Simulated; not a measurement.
# Si4Nb4Rh4, r2SCAN: a self-consistent calculation at fixed positions

Program: an electronic-structure code (development build), plane waves with its own PAW datasets. The cell is a known structure type with other elements put in, at an estimated volume. It was generated, and needn't be a real material.

## Input

Lengths are in Å, energies in eV and positions fractional. Keys for the starting density, mixing and convergence are left out.

```yaml
crystal:
  lattice:
    - [6.378019, 0.0, 0.0]
    - [0.0, 3.754075, 0.0]
    - [0.0, 0.0, 7.311779]
  atoms:
    - { symbol: Si, position: [0.7788, 0.25, 0.6345] }
    - { symbol: Si, position: [0.7212, 0.75, 0.1345] }
    - { symbol: Si, position: [0.2788, 0.25, 0.8655] }
    - { symbol: Si, position: [0.2212, 0.75, 0.3655] }
    - { symbol: Nb, position: [0.0263, 0.25, 0.1728] }
    - { symbol: Nb, position: [0.4737, 0.75, 0.6728] }
    - { symbol: Nb, position: [0.5263, 0.25, 0.3272] }
    - { symbol: Nb, position: [0.9737, 0.75, 0.8272] }
    - { symbol: Rh, position: [0.1473, 0.25, 0.5659] }
    - { symbol: Rh, position: [0.3527, 0.75, 0.0659] }
    - { symbol: Rh, position: [0.6473, 0.25, 0.9341] }
    - { symbol: Rh, position: [0.8527, 0.75, 0.4341] }
kpoints:
  mp_grid: { grid: [3, 5, 3], shift: [0.0, 0.5, 0.5] }
magnetization:
  spin_polarized: false
scf:
  occupations: { method: fermi_dirac }
  lower_state_search: "off"
hamiltonian:
  pseudopotentials: { kind: paw }
  xc: r2scan
basis:
  ecutwfc: 500
```

## Result

- Free energy: -46482.8259 eV per cell, -3873.5688 eV per atom (its zero depends on the PAW datasets)
- Energy extrapolated to zero smearing: -46482.7573 eV per cell
- Valence electrons: 136
- k-points at the start of the run: 12
- Spin: not polarised

Electrons near each atom are the smooth valence density's integral over a sphere (radii in Å: Si 1.40, Nb 1.40, Rh 1.40). The spheres may overlap, only waves up to 11 Å⁻¹ are summed, and the values aren't ionic charges.

| Atom | Electrons |
|---|---|
| Si 1 | 4.12 |
| Si 2 | 4.12 |
| Si 3 | 4.12 |
| Si 4 | 4.12 |
| Nb 5 | 11.31 |
| Nb 6 | 11.31 |
| Nb 7 | 11.31 |
| Nb 8 | 11.31 |
| Rh 9 | 16.73 |
| Rh 10 | 16.73 |
| Rh 11 | 16.73 |
| Rh 12 | 16.73 |

Long-wave Fourier components of the smooth valence density, as its integral over the cell times exp(-iG·r), in electrons:

| h k l | d, Å | Re | Im |
|---|---|---|---|
| 1 0 1 | 4.806 | -14.0 | 0.00 |
| 1 0 -1 | 4.806 | -14.0 | 0.00 |
| 0 0 2 | 3.656 | 14.2 | 0.00 |
| 0 1 1 | 3.340 | -3.58 | 0.00 |
| 0 1 -1 | 3.340 | 3.58 | 0.00 |
| 2 0 0 | 3.189 | 9.92 | 0.00 |
| 1 0 2 | 3.172 | -25.4 | 0.00 |
| 1 0 -2 | 3.172 | 25.4 | 0.00 |
| 1 1 1 | 2.959 | 26.2 | 0.00 |
| 1 1 -1 | 2.959 | 26.2 | 0.00 |
| 1 -1 1 | 2.959 | -26.2 | 0.00 |
| 1 -1 -1 | 2.959 | -26.2 | 0.00 |
| 2 0 1 | 2.923 | 7.63 | 0.00 |
| 2 0 -1 | 2.923 | -7.63 | 0.00 |

This state isn't known to be the ground state.
